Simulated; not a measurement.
# Sr4O6Cl2Mn2Fe, r2SCAN: a self-consistent calculation at fixed positions

Program: an electronic-structure code (development build), plane waves with its own PAW datasets. The cell is a crystal's, with a point defect. It was generated, and needn't be a real material.

## Input

Lengths are in Å, energies in eV and positions fractional. Keys for the starting density, mixing and convergence are left out.

```yaml
crystal:
  lattice:
    - [3.814263, -0.015385, 0.003686]
    - [-0.015385, 3.793105, 0.000616]
    - [0.01414, 0.002364, 14.645379]
  atoms:
    - { symbol: Sr, position: [0.241395, 0.241995, 0.347522] }
    - { symbol: Sr, position: [0.742105, 0.756849, 0.645901] }
    - { symbol: O, position: [0.69799, 0.289429, 0.225787] }
    - { symbol: O, position: [0.276244, 0.759897, 0.229095] }
    - { symbol: O, position: [0.303892, 0.755223, 0.774789] }
    - { symbol: O, position: [0.728707, 0.269902, 0.761622] }
    - { symbol: Cl, position: [0.702936, 0.782546, 0.43411] }
    - { symbol: Cl, position: [0.327657, 0.244242, 0.576019] }
    - { symbol: O, position: [0.747673, 0.710645, 0.063291] }
    - { symbol: O, position: [0.264013, 0.210834, 0.945843] }
    - { symbol: Sr, position: [0.227114, 0.244349, 0.082983] }
    - { symbol: Sr, position: [0.708004, 0.785927, 0.919733] }
    - { symbol: Mn, position: [0.815405, 0.706018, 0.208675], spin: -4.5 }
    - { symbol: Mn, position: [0.248804, 0.229806, 0.803218], spin: -4.5 }
    - { symbol: Fe, position: [0.231941, 0.811778, 0.494829], spin: 4.0 }
kpoints:
  mp_grid: { grid: [5, 5, 2], shift: [0.5, 0.0, 0.0] }
magnetization:
  spin_polarized: true
scf:
  occupations: { method: fermi_dirac }
hamiltonian:
  pseudopotentials: { kind: paw }
  xc: r2scan
basis:
  ecutwfc: 500
```

## Result

- Free energy: -32105.9868 eV per cell, -2140.3991 eV per atom (its zero depends on the PAW datasets)
- Energy extrapolated to zero smearing: -32105.9658 eV per cell
- Valence electrons: 136
- k-points at the start of the run: 26
- Spin: collinear
- Total spin moment of the cell: about -6.0 μB

Electrons near each atom are the smooth valence density's integral over a sphere (radii in Å: Sr 1.40, O 0.95, Cl 1.28, Mn 1.40, Fe 1.40). The spheres may overlap, only waves up to 11 Å⁻¹ are summed, and the values aren't ionic charges. The spin moments are the program's own, from other spheres that don't overlap.

| Atom | Electrons | Spin moment, μB |
|---|---|---|
| Sr 1 | 8.19 | 0.01 |
| Sr 2 | 8.21 | 0.00 |
| O 3 | 5.83 | -0.07 |
| O 4 | 5.77 | -0.06 |
| O 5 | 5.73 | -0.02 |
| O 6 | 5.71 | -0.02 |
| Cl 7 | 6.68 | 0.01 |
| Cl 8 | 6.58 | 0.04 |
| O 9 | 5.71 | -0.14 |
| O 10 | 5.78 | -0.11 |
| Sr 11 | 8.36 | 0.00 |
| Sr 12 | 8.28 | -0.01 |
| Mn 13 | 15.67 | -2.78 |
| Mn 14 | 14.92 | -3.26 |
| Fe 15 | 16.69 | 1.71 |

Long-wave Fourier components of the smooth valence density, as its integral over the cell times exp(-iG·r), in electrons:

| h k l | d, Å | Re | Im |
|---|---|---|---|
| 0 0 1 | 14.645 | 0.20 | -1.08 |
| 0 0 2 | 7.323 | -10.2 | 0.67 |
| 0 0 3 | 4.882 | -25.3 | 1.08 |
| 1 0 0 | 3.814 | -3.44 | -13.6 |
| 0 1 0 | 3.793 | 4.98 | 11.6 |
| 1 0 1 | 3.693 | 13.2 | 4.06 |
| 1 0 -1 | 3.689 | -11.1 | 17.1 |
| 0 1 1 | 3.672 | 8.97 | -7.02 |
| 0 1 -1 | 3.672 | -19.5 | -18.6 |
| 0 0 4 | 3.661 | 23.0 | 0.86 |
| 1 0 2 | 3.385 | 14.6 | -14.6 |
| 1 0 -2 | 3.380 | -16.2 | -9.03 |
| 0 1 2 | 3.369 | 20.2 | 17.1 |
| 0 1 -2 | 3.368 | -2.68 | 5.26 |

This state isn't known to be the ground state.
